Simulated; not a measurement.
# Sr2Se2Pt4Si2, r2SCAN: a self-consistent calculation at fixed positions

Program: an electronic-structure code (development build), plane waves with its own PAW datasets. The cell is a stack of two films. It was generated, and needn't be a real material.

## Input

Lengths are in Å, energies in eV and positions fractional. Keys for the starting density, mixing and convergence are left out.

```yaml
crystal:
  lattice:
    - [4.098298, -0.131056, -0.133374]
    - [2.165105, -3.679332, -0.109311]
    - [-0.466347, 0.168445, 14.84766]
  atoms:
    - { symbol: Sr, position: [0.824441, 0.900751, 0.194717] }
    - { symbol: Sr, position: [0.117975, 0.27047, 0.480736] }
    - { symbol: Se, position: [0.213828, 0.240304, 0.046116] }
    - { symbol: Se, position: [0.520745, 0.547673, 0.334277] }
    - { symbol: Pt, position: [0.974892, 0.181382, 0.707751] }
    - { symbol: Pt, position: [0.661154, 0.798835, 0.911606] }
    - { symbol: Pt, position: [0.556838, 0.982451, 0.620558] }
    - { symbol: Pt, position: [0.208629, 0.54497, 0.799521] }
    - { symbol: Si, position: [0.222591, 0.588266, 0.664999] }
    - { symbol: Si, position: [0.929889, 0.153124, 0.881898] }
kpoints:
  mp_grid: { grid: [5, 5, 2], shift: [0.0, 0.0, 0.5] }
magnetization:
  spin_polarized: false
scf:
  occupations: { method: gaussian, width: 0.0183 }
  lower_state_search: "off"
hamiltonian:
  pseudopotentials: { kind: paw }
  xc: r2scan
basis:
  ecutwfc: 500
```

## Result

- Free energy: -69498.5933 eV per cell, -6949.8593 eV per atom (its zero depends on the PAW datasets)
- Energy extrapolated to zero smearing: -69498.5928 eV per cell
- Valence electrons: 132
- k-points at the start of the run: 25
- Spin: not polarised

Electrons near each atom are the smooth valence density's integral over a sphere (radii in Å: Sr 1.40, Se 1.40, Pt 1.40, Si 1.40). The spheres may overlap, only waves up to 11 Å⁻¹ are summed, and the values aren't ionic charges.

| Atom | Electrons |
|---|---|
| Sr 1 | 8.01 |
| Sr 2 | 8.17 |
| Se 3 | 15.01 |
| Se 4 | 15.10 |
| Pt 5 | 17.50 |
| Pt 6 | 17.16 |
| Pt 7 | 17.49 |
| Pt 8 | 17.49 |
| Si 9 | 5.00 |
| Si 10 | 3.67 |

Long-wave Fourier components of the smooth valence density, as its integral over the cell times exp(-iG·r), in electrons:

| h k l | d, Å | Re | Im |
|---|---|---|---|
| 0 0 1 | 14.822 | 4.67 | 32.7 |
| 0 0 2 | 7.411 | -13.7 | 1.46 |
| 0 0 3 | 4.941 | 18.0 | -0.85 |
| 0 0 4 | 3.706 | -8.18 | -4.57 |
| 1 1 0 | 3.655 | -21.0 | -3.76 |
| 0 1 0 | 3.608 | 1.95 | -5.75 |
| 1 1 -1 | 3.605 | -11.4 | 16.5 |
| 0 1 -1 | 3.522 | -3.24 | -4.23 |
| 1 1 1 | 3.496 | -18.7 | -6.15 |
| 0 1 1 | 3.489 | 1.67 | 14.2 |
| 1 0 0 | 3.463 | -4.00 | -4.94 |
| 1 0 -1 | 3.405 | 2.96 | -14.9 |
| 1 1 -2 | 3.368 | -31.9 | -24.4 |
| 1 0 1 | 3.340 | 10.5 | 6.98 |

This state isn't known to be the ground state.
